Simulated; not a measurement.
# Pt6I2O2, PBE: a self-consistent calculation at fixed positions

Program: an electronic-structure code (development build), plane waves with its own PAW datasets. The cell is a known structure type with other elements put in, at an estimated volume. It was generated, and needn't be a real material.

## Input

Lengths are in Å, energies in eV and positions fractional. Keys for the starting density, mixing and convergence are left out.

```yaml
crystal:
  lattice:
    - [3.160847, 5.474746, 0.0]
    - [-3.160847, 5.474746, 0.0]
    - [0.0, 0.0, 5.625716]
  atoms:
    - { symbol: Pt, position: [0.16078, 0.16078, 0.25] }
    - { symbol: Pt, position: [0.83922, 0.32156, 0.75] }
    - { symbol: Pt, position: [0.67844, 0.16078, 0.25] }
    - { symbol: Pt, position: [0.83922, 0.83922, 0.75] }
    - { symbol: Pt, position: [0.16078, 0.67844, 0.25] }
    - { symbol: Pt, position: [0.32156, 0.83922, 0.75] }
    - { symbol: I, position: [0.66667, 0.66666, 0.25] }
    - { symbol: I, position: [0.33333, 0.33334, 0.75] }
    - { symbol: O, position: [0.0, 0.0, 0.0] }
    - { symbol: O, position: [0.0, 0.0, 0.5] }
kpoints:
  mp_grid: { grid: [4, 4, 3], shift: [0.0, 0.0, 0.0] }
magnetization:
  spin_polarized: false
scf:
  occupations: { method: gaussian, width: 0.0144 }
  lower_state_search: "off"
hamiltonian:
  pseudopotentials: { kind: paw }
  xc: pbe
basis:
  ecutwfc: 420
```

## Result

- Free energy: -91284.3120 eV per cell, -9128.4312 eV per atom (its zero depends on the PAW datasets)
- Energy extrapolated to zero smearing: -91284.3120 eV per cell
- Valence electrons: 154
- k-points at the start of the run: 8
- Spin: not polarised

Electrons near each atom are the smooth valence density's integral over a sphere (radii in Å: Pt 1.40, I 1.40, O 0.95). The spheres may overlap, only waves up to 11 Å⁻¹ are summed, and the values aren't ionic charges.

| Atom | Electrons |
|---|---|
| Pt 1 | 16.67 |
| Pt 2 | 16.67 |
| Pt 3 | 16.67 |
| Pt 4 | 16.67 |
| Pt 5 | 16.67 |
| Pt 6 | 16.67 |
| I 7 | 14.83 |
| I 8 | 14.83 |
| O 9 | 5.52 |
| O 10 | 5.52 |

Long-wave Fourier components of the smooth valence density, as its integral over the cell times exp(-iG·r), in electrons:

| h k l | d, Å | Re | Im |
|---|---|---|---|
| 0 1 0 | 5.475 | 15.8 | 0.00 |
| 1 0 0 | 5.475 | 15.8 | 0.00 |
| 1 1 0 | 5.475 | 15.8 | 0.00 |
| 1 2 0 | 3.161 | 7.17 | 0.00 |
| 1 -1 0 | 3.161 | 7.17 | 0.00 |
| 2 1 0 | 3.161 | 7.17 | 0.00 |
| 0 0 2 | 2.813 | -71.7 | 0.00 |
| 0 2 0 | 2.737 | -30.7 | 0.00 |
| 2 0 0 | 2.737 | -30.7 | 0.00 |
| 2 2 0 | 2.737 | -30.7 | 0.00 |
| 0 1 2 | 2.502 | 4.69 | 0.00 |
| 0 1 -2 | 2.502 | 4.69 | 0.00 |
| 1 0 2 | 2.502 | 4.69 | 0.00 |
| 1 0 -2 | 2.502 | 4.69 | 0.00 |

This state isn't known to be the ground state.
